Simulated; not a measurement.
# Sc12Sn4B3Be, LDA: a self-consistent calculation at fixed positions

Program: an electronic-structure code (development build), plane waves with its own PAW datasets. The cell is a crystal's, with a point defect. It was generated, and needn't be a real material.

## Input

Lengths are in Å, energies in eV and positions fractional. Keys for the starting density, mixing and convergence are left out.

```yaml
crystal:
  lattice:
    - [4.417681, 4.407262, -4.399187]
    - [-4.413011, 4.435606, 4.432202]
    - [4.411513, 0.018843, 4.411861]
  atoms:
    - { symbol: Sc, position: [0.368195, 0.14049, 0.751264] }
    - { symbol: Sc, position: [0.87704, 0.619937, 0.722641] }
    - { symbol: Sc, position: [0.128566, 0.377447, 0.246724] }
    - { symbol: Sc, position: [0.626187, 0.872204, 0.240402] }
    - { symbol: Sc, position: [0.006885, 0.008564, 0.501458] }
    - { symbol: Sc, position: [0.493805, 0.508357, 0.491523] }
    - { symbol: Sc, position: [0.752957, 0.259262, 0.01079] }
    - { symbol: Sc, position: [0.261616, 0.756254, 0.001263] }
    - { symbol: Sc, position: [0.370178, 0.12131, 0.231732] }
    - { symbol: Sc, position: [0.873534, 0.619927, 0.242433] }
    - { symbol: Sc, position: [0.129831, 0.367399, 0.750584] }
    - { symbol: Sc, position: [0.620349, 0.872639, 0.763661] }
    - { symbol: Sn, position: [0.009693, 0.009586, 0.975863] }
    - { symbol: Sn, position: [0.493328, 0.493673, 0.999882] }
    - { symbol: Sn, position: [0.758068, 0.250242, 0.498204] }
    - { symbol: Sn, position: [0.256637, 0.758266, 0.504772] }
    - { symbol: B, position: [0.248519, 0.252827, 0.510922] }
    - { symbol: B, position: [0.758671, 0.762025, 0.514677] }
    - { symbol: Be, position: [0.484004, 0.990669, 0.986283] }
    - { symbol: B, position: [0.996625, 0.485816, 0.993861] }
kpoints:
  mp_grid: { grid: [3, 3, 3], shift: [0.0, 0.5, 0.0] }
magnetization:
  spin_polarized: false
scf:
  occupations: { method: fermi_dirac, width: 0.0617 }
  lower_state_search: "off"
hamiltonian:
  pseudopotentials: { kind: paw }
  xc: lda
basis:
  ecutwfc: 420
```

## Result

- Free energy: -49131.4564 eV per cell, -2456.5728 eV per atom (its zero depends on the PAW datasets)
- Energy extrapolated to zero smearing: -49131.3883 eV per cell
- Valence electrons: 199
- k-points at the start of the run: 14
- Spin: not polarised

Electrons near each atom are the smooth valence density's integral over a sphere (radii in Å: Sc 1.40, Sn 1.40, B 1.15, Be 1.31). The spheres may overlap, only waves up to 11 Å⁻¹ are summed, and the values aren't ionic charges.

| Atom | Electrons |
|---|---|
| Sc 1 | 10.00 |
| Sc 2 | 9.89 |
| Sc 3 | 9.89 |
| Sc 4 | 9.82 |
| Sc 5 | 9.94 |
| Sc 6 | 9.84 |
| Sc 7 | 9.91 |
| Sc 8 | 9.93 |
| Sc 9 | 9.86 |
| Sc 10 | 9.79 |
| Sc 11 | 10.02 |
| Sc 12 | 9.93 |
| Sn 13 | 12.49 |
| Sn 14 | 12.51 |
| Sn 15 | 12.46 |
| Sn 16 | 12.46 |
| B 17 | 3.27 |
| B 18 | 3.14 |
| Be 19 | 3.10 |
| B 20 | 3.16 |

Long-wave Fourier components of the smooth valence density, as its integral over the cell times exp(-iG·r), in electrons:

| h k l | d, Å | Re | Im |
|---|---|---|---|
| 0 1 0 | 7.232 | -1.33 | -2.37 |
| 1 0 0 | 7.201 | 0.75 | -3.27 |
| 1 -1 0 | 6.244 | 2.60 | 1.73 |
| 0 0 1 | 6.239 | 0.50 | 1.57 |
| 0 1 1 | 4.736 | 0.66 | 0.21 |
| 1 0 1 | 4.727 | -0.54 | 0.69 |
| 0 1 -1 | 4.713 | -0.02 | -3.90 |
| 1 0 -1 | 4.704 | -3.80 | -3.28 |
| 1 1 0 | 4.421 | 1.03 | -5.48 |
| 1 -1 -1 | 4.414 | 1.32 | -2.98 |
| 1 -1 1 | 4.413 | 1.16 | 3.22 |
| 1 -2 0 | 3.773 | 2.04 | 2.52 |
| 2 -1 0 | 3.760 | -1.08 | -4.45 |
| 1 1 1 | 3.618 | -0.68 | -0.04 |

This state isn't known to be the ground state.
